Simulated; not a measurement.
# Mo10Si4B2, a composed functional: a self-consistent calculation at fixed positions

Program: an electronic-structure code (development build), plane waves with its own PAW datasets. The cell is a known structure type with other elements put in, at an estimated volume. It was generated, and needn't be a real material.

## Input

Lengths are in Å, energies in eV and positions fractional. Keys for the starting density, mixing and convergence are left out.

```yaml
crystal:
  lattice:
    - [0.0, 6.22720411, 0.0]
    - [6.22720411, 0.0, 0.0]
    - [3.11360256, 3.11360256, -5.72415857]
  atoms:
    - { symbol: Mo, position: [0.8041, 0.3041, 0.7224] }
    - { symbol: Mo, position: [0.3041, 0.4735, 0.7224] }
    - { symbol: Mo, position: [0.4735, 0.9735, 0.7224] }
    - { symbol: Mo, position: [0.9735, 0.8041, 0.7224] }
    - { symbol: Mo, position: [0.6959, 0.5265, 0.2776] }
    - { symbol: Mo, position: [0.1959, 0.6959, 0.2776] }
    - { symbol: Mo, position: [0.0265, 0.1959, 0.2776] }
    - { symbol: Mo, position: [0.5265, 0.0265, 0.2776] }
    - { symbol: Mo, position: [0.0, 0.0, 0.0] }
    - { symbol: Mo, position: [0.5, 0.5, 0.0] }
    - { symbol: Si, position: [0.875, 0.375, 0.0] }
    - { symbol: Si, position: [0.375, 0.125, 0.0] }
    - { symbol: Si, position: [0.125, 0.625, 0.0] }
    - { symbol: Si, position: [0.625, 0.875, 0.0] }
    - { symbol: B, position: [0.25, 0.25, 0.5] }
    - { symbol: B, position: [0.75, 0.75, 0.5] }
kpoints:
  mp_grid: { grid: [4, 4, 3], shift: [0.0, 0.0, 0.5] }
magnetization:
  spin_polarized: false
scf:
  occupations: { method: fermi_dirac }
  lower_state_search: "off"
hamiltonian:
  pseudopotentials: { kind: paw }
  xc: { exchange: pbe, correlation: none }
basis:
  ecutwfc: 420
```

## Result

- Free energy: -51740.6989 eV per cell, -3233.7937 eV per atom (its zero depends on the PAW datasets)
- Energy extrapolated to zero smearing: -51740.4814 eV per cell
- Valence electrons: 162
- k-points at the start of the run: 17
- Spin: not polarised

Electrons near each atom are the smooth valence density's integral over a sphere (radii in Å: Mo 1.40, Si 1.40, B 1.15). The spheres may overlap, only waves up to 11 Å⁻¹ are summed, and the values aren't ionic charges.

| Atom | Electrons |
|---|---|
| Mo 1 | 12.84 |
| Mo 2 | 12.84 |
| Mo 3 | 12.84 |
| Mo 4 | 12.84 |
| Mo 5 | 12.84 |
| Mo 6 | 12.84 |
| Mo 7 | 12.84 |
| Mo 8 | 12.84 |
| Mo 9 | 13.13 |
| Mo 10 | 13.13 |
| Si 11 | 4.89 |
| Si 12 | 4.89 |
| Si 13 | 4.89 |
| Si 14 | 4.89 |
| B 15 | 2.51 |
| B 16 | 2.51 |

Long-wave Fourier components of the smooth valence density, as its integral over the cell times exp(-iG·r), in electrons:

| h k l | d, Å | Re | Im |
|---|---|---|---|
| 0 0 1 | 5.724 | 14.0 | 0.00 |
| 1 1 1 | 4.403 | -1.09 | 0.00 |
| 1 -1 0 | 4.403 | -1.08 | 0.00 |
| 1 1 0 | 3.490 | 14.3 | 0.00 |
| 1 1 2 | 3.490 | 14.3 | 0.00 |
| 1 -1 1 | 3.490 | 14.3 | 0.00 |
| 1 -1 -1 | 3.490 | 14.3 | 0.00 |
| 0 2 1 | 3.114 | -12.1 | 0.00 |
| 2 0 1 | 3.114 | -12.1 | 0.00 |
| 0 0 2 | 2.862 | -33.9 | 0.00 |
| 0 2 0 | 2.735 | 16.2 | 0.00 |
| 0 2 2 | 2.735 | 16.2 | 0.00 |
| 2 0 0 | 2.735 | 16.2 | 0.00 |
| 2 0 2 | 2.735 | 16.2 | 0.00 |

This state isn't known to be the ground state.
